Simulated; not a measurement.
# Bi4Nd2Au2, r2SCAN: a self-consistent calculation at fixed positions

Program: an electronic-structure code (development build), plane waves with its own PAW datasets. The cell matches entry 1561800 of the Crystallography Open Database, at 1.004 times its volume per atom.

## Input

Lengths are in Å, energies in eV and positions fractional. Keys for the starting density, mixing and convergence are left out.

```yaml
crystal:
  lattice:
    - [4.6087492, 0.0, 0.0]
    - [0.0, 4.6087492, 0.0]
    - [0.0, 0.0, 9.87345902]
  atoms:
    - { symbol: Bi, position: [0.25, 0.25, 0.8174] }
    - { symbol: Bi, position: [0.75, 0.75, 0.1826] }
    - { symbol: Nd, position: [0.75, 0.75, 0.7617], spin: 3.0 }
    - { symbol: Nd, position: [0.25, 0.25, 0.2383], spin: -3.0 }
    - { symbol: Bi, position: [0.75, 0.25, 0.5] }
    - { symbol: Bi, position: [0.25, 0.75, 0.5] }
    - { symbol: Au, position: [0.75, 0.25, 0.0] }
    - { symbol: Au, position: [0.25, 0.75, 0.0] }
kpoints:
  mp_grid: { grid: [4, 4, 2], shift: [0.0, 0.0, 0.0] }
magnetization:
  spin_polarized: true
scf:
  occupations: { method: gaussian, width: 0.1173 }
hamiltonian:
  pseudopotentials: { kind: paw }
  xc: r2scan
basis:
  ecutwfc: 500
```

## Result

- Free energy: -90667.0268 eV per cell, -11333.3783 eV per atom (its zero depends on the PAW datasets)
- Energy extrapolated to zero smearing: -90667.0093 eV per cell
- Valence electrons: 126
- k-points at the start of the run: 20 (the crystal's symmetry wasn't imposed)
- Spin: collinear
- Total spin moment of the cell: about 0.0 μB

Electrons near each atom are the smooth valence density's integral over a sphere (radii in Å: Bi 1.40, Nd 1.40, Au 1.40). The spheres may overlap, only waves up to 11 Å⁻¹ are summed, and the values aren't ionic charges. The spin moments are the program's own, from other spheres that don't overlap.

| Atom | Electrons | Spin moment, μB |
|---|---|---|
| Bi 1 | 12.97 | -0.02 |
| Bi 2 | 12.97 | 0.02 |
| Nd 3 | 11.54 | 3.36 |
| Nd 4 | 11.54 | -3.36 |
| Bi 5 | 12.89 | 0.01 |
| Bi 6 | 12.89 | -0.01 |
| Au 7 | 17.91 | 0.00 |
| Au 8 | 17.91 | 0.00 |

Long-wave Fourier components of the smooth valence density, as its integral over the cell times exp(-iG·r), in electrons:

| h k l | d, Å | Re | Im |
|---|---|---|---|
| 0 0 1 | 9.873 | 21.6 | 0.00 |
| 0 0 2 | 4.937 | 19.2 | 0.00 |
| 0 1 1 | 4.176 | 1.04 | 0.00 |
| 0 1 -1 | 4.176 | -1.04 | 0.00 |
| 1 0 1 | 4.176 | 1.05 | 0.00 |
| 1 0 -1 | 4.176 | -1.05 | 0.00 |
| 0 1 2 | 3.369 | 11.1 | 0.00 |
| 0 1 -2 | 3.369 | -11.1 | 0.00 |
| 1 0 2 | 3.369 | 11.1 | 0.00 |
| 1 0 -2 | 3.369 | -11.1 | 0.00 |
| 0 0 3 | 3.291 | -11.8 | 0.00 |
| 1 1 0 | 3.259 | 10.9 | 0.00 |
| 1 -1 0 | 3.259 | -10.9 | 0.00 |
| 1 1 1 | 3.095 | 0.09 | 0.00 |

This state isn't known to be the ground state. An open f shell has many self-consistent states, and a run often ends in a higher one.
